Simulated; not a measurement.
# Pb2O2Yb6, r2SCAN: a self-consistent calculation at fixed positions

Program: an electronic-structure code (development build), plane waves with its own PAW datasets. The cell is strained, with displaced atoms. It was generated, and needn't be a real material.

## Input

Lengths are in Å, energies in eV and positions fractional. Keys for the starting density, mixing and convergence are left out.

```yaml
crystal:
  lattice:
    - [4.88466, -0.045234, -4.849292]
    - [-0.02796, 5.033508, 0.017275]
    - [5.03722, -0.010685, 5.001851]
  atoms:
    - { symbol: Pb, position: [0.992952, 0.019959, 0.964202] }
    - { symbol: Pb, position: [0.491334, 0.0385, 0.499401] }
    - { symbol: O, position: [0.993164, 0.462525, 0.466767] }
    - { symbol: O, position: [0.531226, 0.459653, 0.017449] }
    - { symbol: Yb, position: [0.229787, 0.52578, 0.757577] }
    - { symbol: Yb, position: [0.758431, 0.498757, 0.236551] }
    - { symbol: Yb, position: [0.013434, 0.01358, 0.520161] }
    - { symbol: Yb, position: [0.494952, 0.994087, 0.007102] }
    - { symbol: Yb, position: [0.213458, 0.480876, 0.28245] }
    - { symbol: Yb, position: [0.77792, 0.460294, 0.732969] }
kpoints:
  mp_grid: { grid: [3, 4, 3], shift: [0.0, 0.0, 0.0] }
magnetization:
  spin_polarized: false
scf:
  occupations: { method: fermi_dirac }
  lower_state_search: standard
hamiltonian:
  pseudopotentials: { kind: paw }
  xc: r2scan
basis:
  ecutwfc: 500
```

## Result

- Free energy: -107823.7417 eV per cell, -10782.3742 eV per atom (its zero depends on the PAW datasets)
- Energy extrapolated to zero smearing: -107823.6098 eV per cell
- Valence electrons: 184
- k-points at the start of the run: 19
- Spin: not polarised

Electrons near each atom are the smooth valence density's integral over a sphere (radii in Å: Pb 1.40, O 0.95, Yb 1.40). The spheres may overlap, only waves up to 11 Å⁻¹ are summed, and the values aren't ionic charges.

| Atom | Electrons |
|---|---|
| Pb 1 | 12.19 |
| Pb 2 | 12.14 |
| O 3 | 5.79 |
| O 4 | 5.64 |
| Yb 5 | 22.07 |
| Yb 6 | 22.14 |
| Yb 7 | 22.15 |
| Yb 8 | 22.02 |
| Yb 9 | 22.30 |
| Yb 10 | 22.10 |

Long-wave Fourier components of the smooth valence density, as its integral over the cell times exp(-iG·r), in electrons:

| h k l | d, Å | Re | Im |
|---|---|---|---|
| 0 0 1 | 7.098 | -3.97 | 3.10 |
| 1 0 0 | 6.882 | 12.8 | -0.93 |
| 0 1 0 | 5.033 | -28.7 | -12.1 |
| 1 0 1 | 4.959 | -29.1 | 11.6 |
| 1 0 -1 | 4.924 | -31.7 | -0.31 |
| 0 1 -1 | 4.112 | 4.03 | -1.23 |
| 0 1 1 | 4.100 | 2.68 | 10.2 |
| 1 -1 0 | 4.088 | -16.7 | -1.55 |
| 1 1 0 | 4.038 | -5.16 | -5.74 |
| 1 -1 1 | 3.553 | -10.5 | -5.51 |
| 0 0 2 | 3.549 | -8.28 | 0.71 |
| 1 -1 -1 | 3.532 | -7.16 | 2.31 |
| 1 1 1 | 3.513 | -8.84 | 13.1 |
| 1 1 -1 | 3.507 | -6.44 | -15.3 |

This state isn't known to be the ground state.
